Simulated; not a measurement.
# ZnN2Cl2, a composed functional: a self-consistent calculation at fixed positions

Program: an electronic-structure code (development build), plane waves with its own PAW datasets. The cell is a known structure type with other elements put in, then strained and with its atoms displaced. It was generated, and needn't be a real material.

## Input

Lengths are in Å, energies in eV and positions fractional. Keys for the starting density, mixing and convergence are left out.

```yaml
crystal:
  lattice:
    - [4.039181, 4.060805, 0.175971]
    - [3.986177, -4.008509, -0.086228]
    - [-0.043448, -0.125244, -3.862378]
  atoms:
    - { symbol: Zn, position: [0.005971, 0.99838, 0.998231] }
    - { symbol: "N", position: [0.233862, 0.765385, 0.998252] }
    - { symbol: "N", position: [0.768789, 0.25575, 0.026687] }
    - { symbol: Cl, position: [0.240404, 0.245641, 0.506435] }
    - { symbol: Cl, position: [0.771211, 0.798462, 0.521593] }
kpoints:
  mp_grid: { grid: [3, 3, 5], shift: [0.5, 0.0, 0.5] }
magnetization:
  spin_polarized: false
scf:
  occupations: { method: fermi_dirac }
  lower_state_search: "off"
hamiltonian:
  pseudopotentials: { kind: paw }
  xc: { exchange: r2scan, correlation: pbesol }
basis:
  ecutwfc: 500
```

## Result

- Free energy: -6263.9387 eV per cell, -1252.7877 eV per atom (its zero depends on the PAW datasets)
- Energy extrapolated to zero smearing: -6263.7294 eV per cell
- Valence electrons: 36
- k-points at the start of the run: 23
- Spin: not polarised

Electrons near each atom are the smooth valence density's integral over a sphere (radii in Å: Zn 1.40, N 1.02, Cl 1.28). The spheres may overlap, only waves up to 11 Å⁻¹ are summed, and the values aren't ionic charges.

| Atom | Electrons |
|---|---|
| Zn 1 | 11.52 |
| N 2 | 4.23 |
| N 3 | 4.14 |
| Cl 4 | 6.01 |
| Cl 5 | 6.05 |

Long-wave Fourier components of the smooth valence density, as its integral over the cell times exp(-iG·r), in electrons:

| h k l | d, Å | Re | Im |
|---|---|---|---|
| 1 0 0 | 5.719 | 12.5 | -0.47 |
| 0 1 0 | 5.651 | 12.5 | -0.17 |
| 1 -1 0 | 4.028 | 11.3 | 0.07 |
| 1 1 0 | 4.012 | 8.19 | 0.76 |
| 0 0 1 | 3.856 | 7.75 | 0.33 |
| 1 0 -1 | 3.292 | 8.40 | -0.46 |
| 0 1 1 | 3.230 | 6.57 | 0.63 |
| 0 1 -1 | 3.141 | 8.44 | 0.05 |
| 1 0 1 | 3.110 | 8.71 | -0.24 |
| 1 -1 -1 | 2.880 | -4.04 | -2.51 |
| 2 0 0 | 2.860 | -3.96 | -0.05 |
| 0 2 0 | 2.826 | -3.40 | 2.56 |
| 1 1 -1 | 2.811 | 20.2 | -0.81 |
| 1 1 1 | 2.750 | 19.4 | -2.54 |

This state isn't known to be the ground state.
